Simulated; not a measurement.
# Tl2Ga2S4, PBE with spin-orbit coupling: a self-consistent calculation at fixed positions

Program: an electronic-structure code (development build), plane waves with its own PAW datasets. The cell is a known structure type with other elements put in, at an estimated volume. It was generated, and needn't be a real material.

## Input

Lengths are in Å, energies in eV and positions fractional. Keys for the starting density, mixing and convergence are left out.

```yaml
crystal:
  lattice:
    - [0.0, 0.0, 6.207307]
    - [3.894923, -3.894923, 3.103653]
    - [3.894923, 3.894923, -3.103653]
  atoms:
    - { symbol: Tl, position: [0.25, 0.0, 0.0] }
    - { symbol: Tl, position: [0.75, 0.0, 0.0] }
    - { symbol: Ga, position: [0.75, 0.5, 0.5] }
    - { symbol: Ga, position: [0.25, 0.5, 0.5] }
    - { symbol: S, position: [0.657, 0.5, 0.814] }
    - { symbol: S, position: [0.157, 0.186, 0.5] }
    - { symbol: S, position: [0.343, 0.5, 0.186] }
    - { symbol: S, position: [0.843, 0.814, 0.5] }
kpoints:
  mp_grid: { grid: [4, 3, 3], shift: [0.0, 0.0, 0.0] }
magnetization:
  noncollinear: true
  spin_orbit: true
scf:
  occupations: { method: fermi_dirac }
hamiltonian:
  pseudopotentials: { kind: paw_fr }
  xc: pbe
basis:
  ecutwfc: 420
```

## Result

- Free energy: -34138.9089 eV per cell, -4267.3636 eV per atom (its zero depends on the PAW datasets)
- Energy extrapolated to zero smearing: -34138.9082 eV per cell
- Valence electrons: 76
- k-points at the start of the run: 14
- Spin: spinor wavefunctions, with every site's spin moment under 0.01 μB

Electrons near each atom are the smooth valence density's integral over a sphere (radii in Å: Tl 1.40, Ga 1.40, S 1.32). The spheres may overlap, only waves up to 11 Å⁻¹ are summed, and the values aren't ionic charges.

| Atom | Electrons |
|---|---|
| Tl 1 | 11.17 |
| Tl 2 | 11.17 |
| Ga 3 | 12.24 |
| Ga 4 | 12.24 |
| S 5 | 5.32 |
| S 6 | 5.32 |
| S 7 | 5.32 |
| S 8 | 5.32 |

Long-wave Fourier components of the smooth valence density, as the integral over the cell of the density times exp(-iG·r), in electrons:

| h k l | d, Å | Re | Im |
|---|---|---|---|
| 0 0 1 | 5.508 | -7.53 | 0.00 |
| 0 1 0 | 5.508 | -7.53 | 0.00 |
| 0 1 -1 | 3.895 | 31.9 | 0.00 |
| 0 1 1 | 3.895 | 31.9 | 0.00 |
| 2 1 -1 | 3.104 | -21.2 | 0.00 |
| 1 0 1 | 3.038 | -8.30 | 0.00 |
| 1 0 -2 | 3.038 | 8.30 | 0.00 |
| 1 1 -2 | 3.038 | -8.29 | 0.00 |
| 1 2 -1 | 3.038 | 8.29 | 0.00 |
| 1 -1 0 | 3.038 | 8.30 | 0.00 |
| 1 -1 -1 | 3.038 | -8.29 | 0.00 |
| 1 1 1 | 3.038 | 8.29 | 0.00 |
| 1 2 0 | 3.038 | -8.30 | 0.00 |
| 0 0 2 | 2.754 | 30.9 | 0.00 |

This state isn't known to be the ground state.
